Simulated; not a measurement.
# Zn4Sr2Sb4, a composed functional: a self-consistent calculation at fixed positions

Program: an electronic-structure code (development build), plane waves with its own PAW datasets. The cell is strained, with displaced atoms. It was generated, and needn't be a real material.

## Input

Lengths are in Å, energies in eV and positions fractional. Keys for the starting density, mixing and convergence are left out.

```yaml
crystal:
  lattice:
    - [6.946011, 4.160361, 0.023452]
    - [-2.283935, 4.10597, 0.026238]
    - [2.32865, 4.183735, 7.966786]
  atoms:
    - { symbol: Zn, position: [0.362066, 0.719899, 0.636614] }
    - { symbol: Zn, position: [0.81534, 0.172215, 0.645265] }
    - { symbol: Zn, position: [0.162848, 0.895437, 0.343591] }
    - { symbol: Zn, position: [0.654938, 0.321785, 0.34096] }
    - { symbol: Sr, position: [0.02175, 0.944079, 0.994358] }
    - { symbol: Sr, position: [0.48159, 0.441569, 0.057814] }
    - { symbol: Sb, position: [0.060085, 0.38408, 0.266437] }
    - { symbol: Sb, position: [0.562685, 0.899411, 0.260446] }
    - { symbol: Sb, position: [0.444558, 0.105384, 0.748554] }
    - { symbol: Sb, position: [0.995803, 0.596752, 0.717051] }
kpoints:
  mp_grid: { grid: [3, 4, 3], shift: [0.0, 0.5, 0.5] }
magnetization:
  spin_polarized: false
scf:
  occupations: { method: fermi_dirac }
  lower_state_search: "off"
hamiltonian:
  pseudopotentials: { kind: paw }
  xc: { exchange: r2scan, correlation: pbe }
basis:
  ecutwfc: 500
```

## Result

- Free energy: -46408.6641 eV per cell, -4640.8664 eV per atom (its zero depends on the PAW datasets)
- Energy extrapolated to zero smearing: -46408.6623 eV per cell
- Valence electrons: 128
- k-points at the start of the run: 18
- Spin: not polarised

Electrons near each atom are the smooth valence density's integral over a sphere (radii in Å: Zn 1.40, Sr 1.40, Sb 1.40). The spheres may overlap, only waves up to 11 Å⁻¹ are summed, and the values aren't ionic charges.

| Atom | Electrons |
|---|---|
| Zn 1 | 11.06 |
| Zn 2 | 10.90 |
| Zn 3 | 11.09 |
| Zn 4 | 11.00 |
| Sr 5 | 7.99 |
| Sr 6 | 8.03 |
| Sb 7 | 13.25 |
| Sb 8 | 13.26 |
| Sb 9 | 13.20 |
| Sb 10 | 13.10 |

Long-wave Fourier components of the smooth valence density, as its integral over the cell times exp(-iG·r), in electrons:

| h k l | d, Å | Re | Im |
|---|---|---|---|
| 0 0 1 | 7.941 | -15.2 | -4.22 |
| 1 0 1 | 7.227 | 1.87 | -0.05 |
| 1 0 0 | 7.194 | -2.25 | -4.77 |
| 0 1 1 | 4.517 | -5.16 | 0.45 |
| 0 1 0 | 4.490 | 6.75 | -3.37 |
| 1 0 2 | 4.442 | 3.82 | 4.03 |
| 1 0 -1 | 4.419 | -2.26 | -3.49 |
| 1 1 1 | 4.119 | -20.2 | 5.36 |
| 2 0 1 | 4.046 | -32.7 | 1.71 |
| 1 -1 0 | 4.006 | -31.8 | -3.79 |
| 0 0 2 | 3.971 | -43.2 | -5.80 |
| 1 1 2 | 3.675 | 39.1 | -1.32 |
| 1 1 0 | 3.638 | 7.07 | 0.92 |
| 2 0 2 | 3.613 | 16.8 | 5.71 |

This state isn't known to be the ground state.
